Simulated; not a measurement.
# O4YCuBi2, PBE with spin-orbit coupling: a self-consistent calculation at fixed positions

Program: an electronic-structure code (development build), plane waves with its own PAW datasets. The cell is a crystal's, with a point defect. It was generated, and needn't be a real material.

## Input

Lengths are in Å, energies in eV and positions fractional. Keys for the starting density, mixing and convergence are left out.

```yaml
crystal:
  lattice:
    - [3.751716, 0.022462, -0.012366]
    - [0.022462, 3.735773, -0.023233]
    - [-0.028542, -0.053627, 8.576854]
  atoms:
    - { symbol: O, position: [0.497149, 0.001102, 0.840117] }
    - { symbol: O, position: [0.005719, 0.480804, 0.838703] }
    - { symbol: O, position: [0.496884, 0.995452, 0.160995] }
    - { symbol: O, position: [0.016955, 0.496868, 0.156424] }
    - { symbol: "Y", position: [0.98957, 0.006113, 0.994495] }
    - { symbol: Cu, position: [0.995325, 0.990618, 0.497803], spin: 1, spin_axis: [-0.00333, -0.00625, 0.99997] }
    - { symbol: Bi, position: [0.512846, 0.508158, 0.718921] }
    - { symbol: Bi, position: [0.505205, 0.506533, 0.27665] }
kpoints:
  mp_grid: { grid: [5, 5, 2], shift: [0.0, 0.0, 0.0] }
magnetization:
  noncollinear: true
  spin_orbit: true
scf:
  occupations: { method: fermi_dirac }
hamiltonian:
  pseudopotentials: { kind: paw_fr }
  xc: pbe
total_charge: -2
basis:
  ecutwfc: 420
```

## Result

- Free energy: -37595.1120 eV per cell, -4699.3890 eV per atom (its zero depends on the PAW datasets)
- Energy extrapolated to zero smearing: -37595.0777 eV per cell
- Valence electrons: 86
- k-points at the start of the run: 50
- Spin: spinor wavefunctions, with every site's spin moment under 0.01 μB

Electrons near each atom are the smooth valence density's integral over a sphere (radii in Å: O 0.95, Y 1.40, Cu 1.40, Bi 1.40). The spheres may overlap, only waves up to 11 Å⁻¹ are summed, and the values aren't ionic charges.

| Atom | Electrons |
|---|---|
| O 1 | 5.85 |
| O 2 | 5.85 |
| O 3 | 5.85 |
| O 4 | 5.84 |
| Y 5 | 9.28 |
| Cu 6 | 18.41 |
| Bi 7 | 13.26 |
| Bi 8 | 13.28 |

Long-wave Fourier components of the smooth valence density, as its integral over the cell times exp(-iG·r), in electrons:

| h k l | d, Å | Re | Im |
|---|---|---|---|
| 0 0 1 | 8.576 | -1.03 | 0.09 |
| 0 0 2 | 4.288 | -4.58 | 0.31 |
| 1 0 0 | 3.752 | 3.23 | 1.09 |
| 0 1 0 | 3.735 | 3.27 | 0.96 |
| 1 0 -1 | 3.445 | -5.22 | -0.91 |
| 0 1 -1 | 3.440 | -6.53 | -1.59 |
| 1 0 1 | 3.429 | -6.65 | -0.55 |
| 0 1 1 | 3.409 | -5.56 | -1.62 |
| 0 0 3 | 2.859 | -18.8 | -0.05 |
| 0 1 -2 | 2.834 | 32.2 | -1.02 |
| 1 0 -2 | 2.833 | 33.3 | -0.72 |
| 1 0 2 | 2.814 | 32.8 | 1.26 |
| 0 1 2 | 2.799 | 33.0 | 1.52 |
| 1 1 0 | 2.663 | 15.3 | -0.31 |

This state isn't known to be the ground state.
